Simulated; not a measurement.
# Cu2CaS2, r2SCAN: a self-consistent calculation at fixed positions

Program: an electronic-structure code (development build), plane waves with its own PAW datasets. The cell matches entry 4001658 of the Crystallography Open Database, at 0.985 times its volume per atom.

## Input

Lengths are in Å, energies in eV and positions fractional. Keys for the starting density, mixing and convergence are left out.

```yaml
crystal:
  lattice:
    - [3.92006024, 0.0, 0.0]
    - [-1.96003012, 3.39487166, 0.0]
    - [0.0, 0.0, 6.48998806]
  atoms:
    - { symbol: Cu, position: [0.3333, 0.6667, 0.37649] }
    - { symbol: Cu, position: [0.6667, 0.3333, 0.62351] }
    - { symbol: Ca, position: [0.0, 0.0, 0.0] }
    - { symbol: S, position: [0.3333, 0.6667, 0.7463] }
    - { symbol: S, position: [0.6667, 0.3333, 0.2537] }
kpoints:
  mp_grid: { grid: [5, 5, 3], shift: [0.0, 0.0, 0.0] }
magnetization:
  spin_polarized: false
scf:
  occupations: { method: fermi_dirac }
  lower_state_search: "off"
hamiltonian:
  pseudopotentials: { kind: paw }
  xc: r2scan
basis:
  ecutwfc: 500
```

## Result

- Free energy: -16901.2640 eV per cell, -3380.2528 eV per atom (its zero depends on the PAW datasets)
- Energy extrapolated to zero smearing: -16901.2640 eV per cell
- Valence electrons: 60
- k-points at the start of the run: 24
- Spin: not polarised

Electrons near each atom are the smooth valence density's integral over a sphere (radii in Å: Cu 1.40, Ca 1.40, S 1.32). The spheres may overlap, only waves up to 11 Å⁻¹ are summed, and the values aren't ionic charges.

| Atom | Electrons |
|---|---|
| Cu 1 | 18.63 |
| Cu 2 | 18.63 |
| Ca 3 | 8.48 |
| S 4 | 5.53 |
| S 5 | 5.53 |

Long-wave Fourier components of the smooth valence density, as its integral over the cell times exp(-iG·r), in electrons:

| h k l | d, Å | Re | Im |
|---|---|---|---|
| 0 0 1 | 6.490 | -17.2 | 0.00 |
| 1 -1 0 | 3.395 | -12.4 | 0.00 |
| 0 1 0 | 3.395 | -12.4 | 0.00 |
| 1 0 0 | 3.395 | -12.4 | 0.00 |
| 0 0 2 | 3.245 | 0.50 | 0.00 |
| 1 -1 1 | 3.008 | 29.2 | 0.00 |
| 1 -1 -1 | 3.008 | 2.95 | 0.00 |
| 0 1 1 | 3.008 | 29.2 | 0.00 |
| 0 1 -1 | 3.008 | 2.94 | 0.00 |
| 1 0 1 | 3.008 | 2.94 | 0.00 |
| 1 0 -1 | 3.008 | 29.2 | 0.00 |
| 1 -1 2 | 2.346 | -16.5 | 0.00 |
| 1 -1 -2 | 2.346 | 27.8 | 0.00 |
| 0 1 2 | 2.346 | -16.5 | 0.00 |

This state isn't known to be the ground state.
